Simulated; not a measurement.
# AuHf2, a composed functional: a self-consistent calculation at fixed positions

Program: an electronic-structure code (development build), plane waves with its own PAW datasets. The cell is a known structure type with other elements put in, then strained and with its atoms displaced. It was generated, and needn't be a real material.

## Input

Lengths are in Å, energies in eV and positions fractional. Keys for the starting density, mixing and convergence are left out.

```yaml
crystal:
  lattice:
    - [-0.008696, 3.513254, -0.020529]
    - [3.409365, -0.008696, -0.006836]
    - [1.711963, 1.787203, -5.507692]
  atoms:
    - { symbol: Au, position: [0.986202, 0.015565, 0.994684] }
    - { symbol: Hf, position: [0.298229, 0.342847, 0.348326] }
    - { symbol: Hf, position: [0.654252, 0.637074, 0.662702] }
kpoints:
  mp_grid: { grid: [5, 6, 4], shift: [0.0, 0.0, 0.0] }
magnetization:
  spin_polarized: false
scf:
  occupations: { method: fermi_dirac }
  lower_state_search: "off"
hamiltonian:
  pseudopotentials: { kind: paw }
  xc: { exchange: slater, correlation: lyp }
basis:
  ecutwfc: 420
```

## Result

- Free energy: -43520.7127 eV per cell, -14506.9042 eV per atom (its zero depends on the PAW datasets)
- Energy extrapolated to zero smearing: -43520.6799 eV per cell
- Valence electrons: 71
- k-points at the start of the run: 62
- Spin: not polarised

Electrons near each atom are the smooth valence density's integral over a sphere (radii in Å: Au 1.40, Hf 1.40). The spheres may overlap, only waves up to 11 Å⁻¹ are summed, and the values aren't ionic charges.

| Atom | Electrons |
|---|---|
| Au 1 | 17.80 |
| Hf 2 | 23.92 |
| Hf 3 | 23.94 |

Long-wave Fourier components of the smooth valence density, as its integral over the cell times exp(-iG·r), in electrons:

| h k l | d, Å | Re | Im |
|---|---|---|---|
| 0 0 1 | 5.494 | -8.71 | 1.41 |
| 1 0 1 | 3.358 | -6.09 | -0.64 |
| 1 0 0 | 3.334 | -3.26 | -1.29 |
| 0 1 1 | 3.260 | 0.33 | -1.17 |
| 0 1 0 | 3.252 | -9.46 | -2.61 |
| 0 0 2 | 2.747 | -1.98 | 1.61 |
| 1 0 2 | 2.551 | 40.3 | 3.96 |
| 1 0 -1 | 2.520 | 39.3 | 6.03 |
| 0 1 2 | 2.501 | 38.9 | -0.48 |
| 0 1 -1 | 2.490 | 39.4 | 1.68 |
| 1 -1 0 | 2.453 | 38.2 | 4.23 |
| 1 1 1 | 2.440 | 38.2 | 5.40 |
| 1 -1 1 | 2.244 | -2.18 | 1.27 |
| 1 1 2 | 2.240 | -8.95 | -2.02 |

This state isn't known to be the ground state.
